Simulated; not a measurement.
# Hg4S4YRu2Si2, r2SCAN: a self-consistent calculation at fixed positions

Program: an electronic-structure code (development build), plane waves with its own PAW datasets. The cell is a stack of two films. It was generated, and needn't be a real material.

## Input

Lengths are in Å, energies in eV and positions fractional. Keys for the starting density, mixing and convergence are left out.

```yaml
crystal:
  lattice:
    - [4.177538, -0.010163, -0.009192]
    - [-0.010163, 4.161608, -0.004256]
    - [-0.037796, -0.017499, 17.15253]
  atoms:
    - { symbol: Hg, position: [0.167513, 0.058691, 0.041153] }
    - { symbol: Hg, position: [0.661403, 0.56237, 0.215469] }
    - { symbol: Hg, position: [0.192791, 0.055327, 0.386731] }
    - { symbol: Hg, position: [0.667184, 0.556184, 0.558587] }
    - { symbol: S, position: [0.683675, 0.096137, 0.125385] }
    - { symbol: S, position: [0.175425, 0.57379, 0.300036] }
    - { symbol: S, position: [0.66383, 0.066138, 0.472726] }
    - { symbol: S, position: [0.191078, 0.566133, 0.639285] }
    - { symbol: "Y", position: [0.293127, 0.626858, 0.867912] }
    - { symbol: Ru, position: [0.790363, 0.606271, 0.73225] }
    - { symbol: Ru, position: [0.295392, 0.127101, 0.726917] }
    - { symbol: Si, position: [0.790119, 0.096115, 0.799777] }
    - { symbol: Si, position: [0.801797, 0.115339, 0.943626] }
kpoints:
  mp_grid: { grid: [4, 4, 1], shift: [0.5, 0.5, 0.5] }
magnetization:
  spin_polarized: false
scf:
  occupations: { method: fermi_dirac }
  lower_state_search: "off"
hamiltonian:
  pseudopotentials: { kind: paw }
  xc: r2scan
basis:
  ecutwfc: 500
```

## Result

- Free energy: -75855.3786 eV per cell, -5835.0291 eV per atom (its zero depends on the PAW datasets)
- Energy extrapolated to zero smearing: -75855.2679 eV per cell
- Valence electrons: 155
- k-points at the start of the run: 8
- Spin: not polarised

Electrons near each atom are the smooth valence density's integral over a sphere (radii in Å: Hg 1.40, S 1.32, Y 1.40, Ru 1.40, Si 1.40). The spheres may overlap, only waves up to 11 Å⁻¹ are summed, and the values aren't ionic charges.

| Atom | Electrons |
|---|---|
| Hg 1 | 18.73 |
| Hg 2 | 18.59 |
| Hg 3 | 18.61 |
| Hg 4 | 18.67 |
| S 5 | 5.34 |
| S 6 | 5.34 |
| S 7 | 5.34 |
| S 8 | 5.51 |
| Y 9 | 8.76 |
| Ru 10 | 15.30 |
| Ru 11 | 15.15 |
| Si 12 | 3.88 |
| Si 13 | 3.42 |

Long-wave Fourier components of the smooth valence density, as its integral over the cell times exp(-iG·r), in electrons:

| h k l | d, Å | Re | Im |
|---|---|---|---|
| 0 0 1 | 17.152 | -9.21 | 7.86 |
| 0 0 2 | 8.576 | -14.4 | -10.4 |
| 0 0 3 | 5.718 | 6.31 | -17.6 |
| 0 0 4 | 4.288 | 16.8 | -1.54 |
| 1 0 0 | 4.178 | -4.21 | -4.09 |
| 0 1 0 | 4.162 | -2.76 | 1.20 |
| 1 0 -1 | 4.063 | 7.73 | -10.2 |
| 1 0 1 | 4.055 | 7.59 | -11.0 |
| 0 1 -1 | 4.046 | 17.0 | 4.77 |
| 0 1 1 | 4.042 | 10.3 | -13.5 |
| 1 0 -2 | 3.762 | -19.4 | -18.0 |
| 1 0 2 | 3.749 | 31.2 | 0.71 |
| 0 1 -2 | 3.747 | 20.5 | -27.0 |
| 0 1 2 | 3.741 | 26.3 | 8.96 |

This state isn't known to be the ground state.
